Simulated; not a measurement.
# CuW2H, LDA +U: a self-consistent calculation at fixed positions

Program: an electronic-structure code (development build), plane waves with its own PAW datasets. The cell is a crystal's, with a point defect. It was generated, and needn't be a real material.

## Input

Lengths are in Å, energies in eV and positions fractional. Keys for the starting density, mixing and convergence are left out.

```yaml
crystal:
  lattice:
    - [-0.098744, 3.039479, 2.930418]
    - [2.928288, -0.022299, 2.853974]
    - [2.930178, 2.964924, -0.024189]
  atoms:
    - { symbol: Cu, position: [0.995275, 0.043909, 0.977732] }
    - { symbol: W, position: [0.208608, 0.238441, 0.288901] }
    - { symbol: W, position: [0.703167, 0.789092, 0.777818] }
    - { symbol: H, position: [0.453771, 0.450957, 0.437505] }
kpoints:
  mp_grid: { grid: [5, 5, 5], shift: [0.5, 0.0, 0.0] }
magnetization:
  spin_polarized: false
scf:
  occupations: { method: fermi_dirac }
  lower_state_search: "off"
hamiltonian:
  pseudopotentials: { kind: paw }
  xc: lda
  hubbard:
    projectors: all-electron-ortho-atomic
    sites:
      - { species: Cu, l: d, u_eff: 3.01 }
      - { species: W, l: d, u_eff: 0.71 }
basis:
  ecutwfc: 420
```

## Result

- Free energy: -26824.8011 eV per cell, -6706.2003 eV per atom (its zero depends on the PAW datasets)
- Energy extrapolated to zero smearing: -26824.7504 eV per cell
- Valence electrons: 48
- k-points at the start of the run: 63
- Spin: not polarised

Electrons near each atom are the smooth valence density's integral over a sphere (radii in Å: Cu 1.40, W 1.40, H 0.66). The spheres may overlap, only waves up to 11 Å⁻¹ are summed, and the values aren't ionic charges.

| Atom | Electrons |
|---|---|
| Cu 1 | 19.47 |
| W 2 | 12.44 |
| W 3 | 12.39 |
| H 4 | 0.54 |

Eigenvalues of the Hubbard occupation matrices (for one spin):

- Cu 1 3d: 0.94 0.94 0.95 0.99 0.99
- W 2 5d: 0.40 0.45 0.47 0.61 0.63
- W 3 5d: 0.42 0.44 0.46 0.61 0.63

Long-wave Fourier components of the smooth valence density, as its integral over the cell times exp(-iG·r), in electrons:

| h k l | d, Å | Re | Im |
|---|---|---|---|
| 1 0 0 | 3.519 | 14.6 | 0.17 |
| 0 0 1 | 3.405 | 14.0 | 2.01 |
| 0 1 0 | 3.398 | 16.9 | -4.63 |
| 1 1 1 | 3.367 | 13.1 | -2.14 |
| 1 0 1 | 3.012 | 0.24 | 1.90 |
| 0 1 1 | 2.976 | 1.13 | 2.67 |
| 1 1 0 | 2.903 | 0.75 | -5.80 |
| 1 -1 0 | 2.151 | 20.1 | 6.73 |
| 1 0 -1 | 2.114 | 19.7 | 2.65 |
| 2 1 1 | 2.108 | 20.1 | 1.65 |
| 1 1 2 | 2.084 | 19.8 | -1.12 |
| 0 1 -1 | 2.073 | 19.1 | -3.74 |
| 1 2 1 | 2.044 | 18.5 | -4.74 |
| 2 0 1 | 1.839 | 10.5 | 1.96 |

This state isn't known to be the ground state.
